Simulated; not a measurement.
# F11Na2Sb2Cs4, r2SCAN: a self-consistent calculation at fixed positions

Program: an electronic-structure code (development build), plane waves with its own PAW datasets. The cell is a crystal's, with a point defect. It was generated, and needn't be a real material.

## Input

Lengths are in Å, energies in eV and positions fractional. Keys for the starting density, mixing and convergence are left out.

```yaml
crystal:
  lattice:
    - [-4.582767, 9.201728, 4.584784]
    - [4.577499, 0.007826, 4.563865]
    - [4.596432, 4.61325, -0.011107]
  atoms:
    - { symbol: F, position: [0.374751, 0.623624, 0.212454] }
    - { symbol: F, position: [0.891968, 0.099731, 0.285759] }
    - { symbol: F, position: [0.63003, 0.371928, 0.250183] }
    - { symbol: F, position: [0.165388, 0.867058, 0.711078] }
    - { symbol: F, position: [0.60883, 0.410264, 0.778872] }
    - { symbol: F, position: [0.371861, 0.592124, 0.794248] }
    - { symbol: F, position: [0.902491, 0.177925, 0.718341] }
    - { symbol: F, position: [0.132407, 0.350325, 0.791397] }
    - { symbol: F, position: [0.628987, 0.843498, 0.775323] }
    - { symbol: F, position: [0.401024, 0.176423, 0.220605] }
    - { symbol: F, position: [0.870201, 0.594419, 0.214405] }
    - { symbol: Na, position: [0.279703, 0.763434, 0.468471] }
    - { symbol: Na, position: [0.747356, 0.304349, 0.458431] }
    - { symbol: Sb, position: [0.982194, 0.020254, 0.994881] }
    - { symbol: Sb, position: [0.511186, 0.493093, 0.001612] }
    - { symbol: Cs, position: [0.121677, 0.319985, 0.268888] }
    - { symbol: Cs, position: [0.615225, 0.837929, 0.290898] }
    - { symbol: Cs, position: [0.390236, 0.101259, 0.751703] }
    - { symbol: Cs, position: [0.883584, 0.60761, 0.756106] }
kpoints:
  mp_grid: { grid: [2, 3, 4], shift: [0.0, 0.5, 0.0] }
magnetization:
  spin_polarized: false
scf:
  occupations: { method: fermi_dirac }
  lower_state_search: "off"
hamiltonian:
  pseudopotentials: { kind: paw }
  xc: r2scan
total_charge: -2
basis:
  ecutwfc: 500
```

## Result

- Free energy: -47625.9844 eV per cell, -2506.6308 eV per atom (its zero depends on the PAW datasets)
- Energy extrapolated to zero smearing: -47625.8928 eV per cell
- Valence electrons: 163
- k-points at the start of the run: 14
- Spin: not polarised

Electrons near each atom are the smooth valence density's integral over a sphere (radii in Å: F 0.96, Na 1.40, Sb 1.40, Cs 1.40). The spheres may overlap, only waves up to 11 Å⁻¹ are summed, and the values aren't ionic charges.

| Atom | Electrons |
|---|---|
| F 1 | 6.74 |
| F 2 | 6.73 |
| F 3 | 6.75 |
| F 4 | 6.71 |
| F 5 | 6.84 |
| F 6 | 6.72 |
| F 7 | 6.76 |
| F 8 | 6.71 |
| F 9 | 6.74 |
| F 10 | 6.80 |
| F 11 | 6.74 |
| Na 12 | 8.41 |
| Na 13 | 8.71 |
| Sb 14 | 13.07 |
| Sb 15 | 13.58 |
| Cs 16 | 6.73 |
| Cs 17 | 6.73 |
| Cs 18 | 6.72 |
| Cs 19 | 6.73 |

Long-wave Fourier components of the smooth valence density, as its integral over the cell times exp(-iG·r), in electrons:

| h k l | d, Å | Re | Im |
|---|---|---|---|
| 1 0 0 | 10.602 | -8.03 | 5.40 |
| 1 0 1 | 5.557 | 4.30 | 4.12 |
| 0 1 1 | 5.532 | -12.7 | 1.87 |
| 0 1 0 | 5.513 | -11.5 | -8.49 |
| 0 0 1 | 5.314 | 12.6 | 2.92 |
| 2 0 0 | 5.301 | 13.1 | 10.1 |
| 1 1 1 | 5.297 | 9.85 | 5.89 |
| 1 -1 0 | 5.285 | 13.6 | 6.04 |
| 2 0 1 | 4.605 | 46.2 | 2.44 |
| 1 -1 -1 | 4.588 | 37.1 | 1.77 |
| 1 1 0 | 4.575 | 36.0 | -12.6 |
| 1 0 -1 | 4.217 | -10.7 | -4.47 |
| 2 1 1 | 4.211 | 1.12 | 3.21 |
| 2 -1 0 | 4.207 | 6.73 | 13.8 |

This state isn't known to be the ground state.
